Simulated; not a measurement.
# Sn7Pr3, a composed functional: a self-consistent calculation at fixed positions

Program: an electronic-structure code (development build), plane waves with its own PAW datasets. The cell is a known structure type with other elements put in, at an estimated volume. It was generated, and needn't be a real material.

## Input

Lengths are in Å, energies in eV and positions fractional. Keys for the starting density, mixing and convergence are left out.

```yaml
crystal:
  lattice:
    - [4.431972, 0.0, 0.0]
    - [2.215986, -13.175718, 0.0]
    - [0.0, 0.0, -4.355053]
  atoms:
    - { symbol: Sn, position: [0.205, 0.59, 0.5] }
    - { symbol: Sn, position: [0.795, 0.41, 0.5] }
    - { symbol: Sn, position: [0.095, 0.81, 0.0] }
    - { symbol: Sn, position: [0.905, 0.19, 0.0] }
    - { symbol: Pr, position: [0.0, 0.0, 0.5] }
    - { symbol: Sn, position: [0.403, 0.194, 0.5] }
    - { symbol: Sn, position: [0.597, 0.806, 0.5] }
    - { symbol: Sn, position: [0.5, 0.0, 0.0] }
    - { symbol: Pr, position: [0.317, 0.366, 0.0] }
    - { symbol: Pr, position: [0.683, 0.634, 0.0] }
kpoints:
  mp_grid: { grid: [4, 2, 4], shift: [0.0, 0.5, 0.5] }
magnetization:
  spin_polarized: false
scf:
  occupations: { method: fermi_dirac }
  lower_state_search: "off"
hamiltonian:
  pseudopotentials: { kind: paw }
  xc: { exchange: { pbe: 0.11, slater: 0.89 }, correlation: pbe }
basis:
  ecutwfc: 420
```

## Result

- Free energy: -61057.4450 eV per cell, -6105.7445 eV per atom (its zero depends on the PAW datasets)
- Energy extrapolated to zero smearing: -61056.8295 eV per cell
- Valence electrons: 137
- k-points at the start of the run: 8
- Spin: not polarised

Electrons near each atom are the smooth valence density's integral over a sphere (radii in Å: Sn 1.40, Pr 1.40). The spheres may overlap, only waves up to 11 Å⁻¹ are summed, and the values aren't ionic charges.

| Atom | Electrons |
|---|---|
| Sn 1 | 12.27 |
| Sn 2 | 12.27 |
| Sn 3 | 12.28 |
| Sn 4 | 12.28 |
| Pr 5 | 10.51 |
| Sn 6 | 12.28 |
| Sn 7 | 12.28 |
| Sn 8 | 12.28 |
| Pr 9 | 10.47 |
| Pr 10 | 10.47 |

Long-wave Fourier components of the smooth valence density, as its integral over the cell times exp(-iG·r), in electrons:

| h k l | d, Å | Re | Im |
|---|---|---|---|
| 0 1 0 | 13.176 | 5.85 | 0.00 |
| 0 2 0 | 6.588 | -5.62 | 0.00 |
| 0 3 0 | 4.392 | -1.85 | 0.00 |
| 1 0 0 | 4.371 | -2.91 | 0.00 |
| 1 1 0 | 4.371 | -2.91 | 0.00 |
| 0 0 1 | 4.355 | -2.17 | 0.00 |
| 0 1 1 | 4.135 | 9.24 | 0.00 |
| 0 1 -1 | 4.135 | 9.24 | 0.00 |
| 1 2 0 | 3.957 | -1.82 | 0.00 |
| 1 -1 0 | 3.957 | -1.82 | 0.00 |
| 0 2 1 | 3.633 | -6.65 | 0.00 |
| 0 2 -1 | 3.633 | -6.65 | 0.00 |
| 1 3 0 | 3.392 | 4.33 | 0.00 |
| 1 -2 0 | 3.392 | 4.33 | 0.00 |

This state isn't known to be the ground state.
